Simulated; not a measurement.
# Si6Bi6, a composed functional: a self-consistent calculation at fixed positions

Program: an electronic-structure code (development build), plane waves with its own PAW datasets. The cell is a known structure type with other elements put in, then strained and with its atoms displaced. It was generated, and needn't be a real material.

## Input

Lengths are in Å, energies in eV and positions fractional. Keys for the starting density, mixing and convergence are left out.

```yaml
crystal:
  lattice:
    - [1.960563, 3.286972, 0.047494]
    - [-1.94608, 3.278611, -0.038416]
    - [0.421734, 0.02573, 19.16417]
  atoms:
    - { symbol: Si, position: [0.992626, 0.000881, 0.001982] }
    - { symbol: Si, position: [0.010742, 0.000208, 0.497396] }
    - { symbol: Si, position: [0.342705, 0.317915, 0.164951] }
    - { symbol: Si, position: [0.654779, 0.668797, 0.668775] }
    - { symbol: Si, position: [0.68197, 0.659708, 0.333778] }
    - { symbol: Si, position: [0.335137, 0.33757, 0.833894] }
    - { symbol: Bi, position: [0.320234, 0.33293, 0.040236] }
    - { symbol: Bi, position: [0.674195, 0.655286, 0.543054] }
    - { symbol: Bi, position: [0.65319, 0.666147, 0.203886] }
    - { symbol: Bi, position: [0.329878, 0.349652, 0.707134] }
    - { symbol: Bi, position: [0.027516, 0.973286, 0.377295] }
    - { symbol: Bi, position: [0.98643, 0.998862, 0.876447] }
kpoints:
  mp_grid: { grid: [5, 5, 1], shift: [0.0, 0.0, 0.5] }
magnetization:
  spin_polarized: false
scf:
  occupations: { method: fermi_dirac, width: 0.0402 }
  lower_state_search: "off"
hamiltonian:
  pseudopotentials: { kind: paw }
  xc:
    exchange: { pbe: { weight: 1.0, kappa: 0.54, mu: 0.1842 } }
    correlation: { pbe: { weight: 1.0, beta: 0.086 } }
basis:
  ecutwfc: 420
```

## Result

- Free energy: -77610.6502 eV per cell, -6467.5542 eV per atom (its zero depends on the PAW datasets)
- Energy extrapolated to zero smearing: -77610.6290 eV per cell
- Valence electrons: 114
- k-points at the start of the run: 13
- Spin: not polarised

Electrons near each atom are the smooth valence density's integral over a sphere (radii in Å: Si 1.40, Bi 1.40). The spheres may overlap, only waves up to 11 Å⁻¹ are summed, and the values aren't ionic charges.

| Atom | Electrons |
|---|---|
| Si 1 | 4.17 |
| Si 2 | 4.13 |
| Si 3 | 4.17 |
| Si 4 | 4.19 |
| Si 5 | 4.00 |
| Si 6 | 4.05 |
| Bi 7 | 13.50 |
| Bi 8 | 13.42 |
| Bi 9 | 13.45 |
| Bi 10 | 13.49 |
| Bi 11 | 13.50 |
| Bi 12 | 13.45 |

Long-wave Fourier components of the smooth valence density, as its integral over the cell times exp(-iG·r), in electrons:

| h k l | d, Å | Re | Im |
|---|---|---|---|
| 0 0 1 | 19.150 | 0.38 | 0.32 |
| 0 0 2 | 9.575 | 1.18 | -0.79 |
| 0 0 3 | 6.383 | -0.20 | -0.72 |
| 0 0 4 | 4.788 | -1.44 | 1.95 |
| 0 0 5 | 3.830 | 0.98 | 0.86 |
| 1 0 0 | 3.362 | 0.33 | -1.38 |
| 0 1 0 | 3.349 | -1.37 | 1.58 |
| 1 0 1 | 3.333 | 8.66 | -11.2 |
| 0 1 -1 | 3.320 | -10.3 | -12.8 |
| 1 0 -1 | 3.289 | -8.73 | -12.1 |
| 1 1 0 | 3.283 | 0.81 | 0.18 |
| 0 1 1 | 3.279 | 11.6 | -14.5 |
| 1 1 1 | 3.237 | -12.5 | 13.0 |
| 1 1 -1 | 3.234 | 10.7 | 12.6 |

This state isn't known to be the ground state.
